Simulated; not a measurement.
# Yb2Zn2Sn2, PBE: a self-consistent calculation at fixed positions

Program: an electronic-structure code (development build), plane waves with its own PAW datasets. The cell is a slab in vacuum. It was generated, and needn't be a real material.

## Input

Lengths are in Å, energies in eV and positions fractional. Keys for the starting density, mixing and convergence are left out.

```yaml
crystal:
  lattice:
    - [4.604652, 0.0, 0.0]
    - [2.317959, 3.99576, 0.0]
    - [0.0, 0.0, 14.526876]
  atoms:
    - { symbol: Yb, position: [0.003879, 0.964296, 0.313016] }
    - { symbol: Yb, position: [0.023806, 0.004771, 0.042412] }
    - { symbol: Zn, position: [0.315252, 0.318718, 0.213623] }
    - { symbol: Zn, position: [0.646237, 0.691898, 0.450393] }
    - { symbol: Sn, position: [0.309629, 0.304989, 0.412652] }
    - { symbol: Sn, position: [0.665054, 0.656524, 0.159601] }
kpoints:
  mp_grid: { grid: [5, 5, 1], shift: [0.5, 0.0, 0.0] }
magnetization:
  spin_polarized: false
scf:
  occupations: { method: fermi_dirac }
  lower_state_search: "off"
hamiltonian:
  pseudopotentials: { kind: paw }
  xc: pbe
basis:
  ecutwfc: 420
```

## Result

- Free energy: -46277.4004 eV per cell, -7712.9001 eV per atom (its zero depends on the PAW datasets)
- Energy extrapolated to zero smearing: -46277.3177 eV per cell
- Valence electrons: 100
- k-points at the start of the run: 13
- Spin: not polarised

Electrons near each atom are the smooth valence density's integral over a sphere (radii in Å: Yb 1.40, Zn 1.40, Sn 1.40). The spheres may overlap, only waves up to 11 Å⁻¹ are summed, and the values aren't ionic charges.

| Atom | Electrons |
|---|---|
| Yb 1 | 22.10 |
| Yb 2 | 21.98 |
| Zn 3 | 11.27 |
| Zn 4 | 11.14 |
| Sn 5 | 12.44 |
| Sn 6 | 12.37 |

Long-wave Fourier components of the smooth valence density, as the integral over the cell of the density times exp(-iG·r), in electrons:

| h k l | d, Å | Re | Im |
|---|---|---|---|
| 0 0 1 | 14.527 | 0.70 | -61.6 |
| 0 0 2 | 7.263 | 2.92 | 5.77 |
| 0 0 3 | 4.842 | 10.0 | -20.0 |
| 1 1 0 | 3.997 | 13.6 | -3.04 |
| 0 1 0 | 3.996 | 20.8 | 2.78 |
| 1 0 0 | 3.983 | 19.0 | -5.17 |
| 1 1 1 | 3.853 | 20.7 | -12.3 |
| 1 1 -1 | 3.853 | 15.0 | 0.72 |
| 0 1 1 | 3.853 | 13.1 | -10.5 |
| 0 1 -1 | 3.853 | 13.0 | 10.3 |
| 1 0 1 | 3.841 | 10.4 | -9.62 |
| 1 0 -1 | 3.841 | 20.4 | 11.3 |
| 0 0 4 | 3.632 | 5.41 | -3.14 |
| 1 1 2 | 3.502 | -6.66 | -10.6 |

This state isn't known to be the ground state.
